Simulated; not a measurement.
# Se4Pr2, a composed functional: a self-consistent calculation at fixed positions

Program: an electronic-structure code (development build), plane waves with its own PAW datasets. The cell is a known structure type with other elements put in, at an estimated volume. It was generated, and needn't be a real material.

## Input

Lengths are in Å, energies in eV and positions fractional. Keys for the starting density, mixing and convergence are left out.

```yaml
crystal:
  lattice:
    - [4.15024, 0.0, 0.0]
    - [0.0, 4.15024, 0.0]
    - [0.0, 0.0, 8.479824]
  atoms:
    - { symbol: Se, position: [0.0, 0.0, 0.0] }
    - { symbol: Se, position: [0.5, 0.5, 0.0] }
    - { symbol: Se, position: [0.5, 0.0, 0.63] }
    - { symbol: Se, position: [0.0, 0.5, 0.37] }
    - { symbol: Pr, position: [0.5, 0.0, 0.27] }
    - { symbol: Pr, position: [0.0, 0.5, 0.73] }
kpoints:
  mp_grid: { grid: [4, 4, 2], shift: [0.0, 0.0, 0.5] }
magnetization:
  spin_polarized: false
scf:
  occupations: { method: fermi_dirac }
  lower_state_search: standard
hamiltonian:
  pseudopotentials: { kind: paw }
  xc: { exchange: r2scan, correlation: pbesol }
basis:
  ecutwfc: 500
```

## Result

- Free energy: -35862.9928 eV per cell, -5977.1655 eV per atom (its zero depends on the PAW datasets)
- Energy extrapolated to zero smearing: -35862.7458 eV per cell
- Valence electrons: 90
- k-points at the start of the run: 6
- Spin: not polarised

Electrons near each atom are the smooth valence density's integral over a sphere (radii in Å: Se 1.40, Pr 1.40). The spheres may overlap, only waves up to 11 Å⁻¹ are summed, and the values aren't ionic charges.

| Atom | Electrons |
|---|---|
| Se 1 | 15.02 |
| Se 2 | 15.02 |
| Se 3 | 15.15 |
| Se 4 | 15.15 |
| Pr 5 | 10.35 |
| Pr 6 | 10.35 |

Long-wave Fourier components of the smooth valence density, as the integral over the cell of the density times exp(-iG·r), in electrons:

| h k l | d, Å | Re | Im |
|---|---|---|---|
| 0 0 1 | 8.480 | 6.64 | 0.00 |
| 0 0 2 | 4.240 | 8.67 | 0.00 |
| 0 1 1 | 3.728 | 0.00 | 3.80 |
| 0 1 -1 | 3.728 | 0.00 | -3.80 |
| 1 0 1 | 3.728 | 0.00 | -3.80 |
| 1 0 -1 | 3.728 | 0.00 | 3.80 |
| 0 1 2 | 2.966 | 0.00 | -19.0 |
| 0 1 -2 | 2.966 | 0.00 | 19.0 |
| 1 0 2 | 2.966 | 0.00 | 19.0 |
| 1 0 -2 | 2.966 | 0.00 | -19.0 |
| 1 1 0 | 2.935 | -10.9 | 0.00 |
| 1 -1 0 | 2.935 | -10.9 | 0.00 |
| 0 0 3 | 2.827 | 40.6 | 0.00 |
| 1 1 1 | 2.773 | 36.1 | 0.00 |

This state isn't known to be the ground state. Spin polarisation was switched off, and a magnetic state may lie much lower.
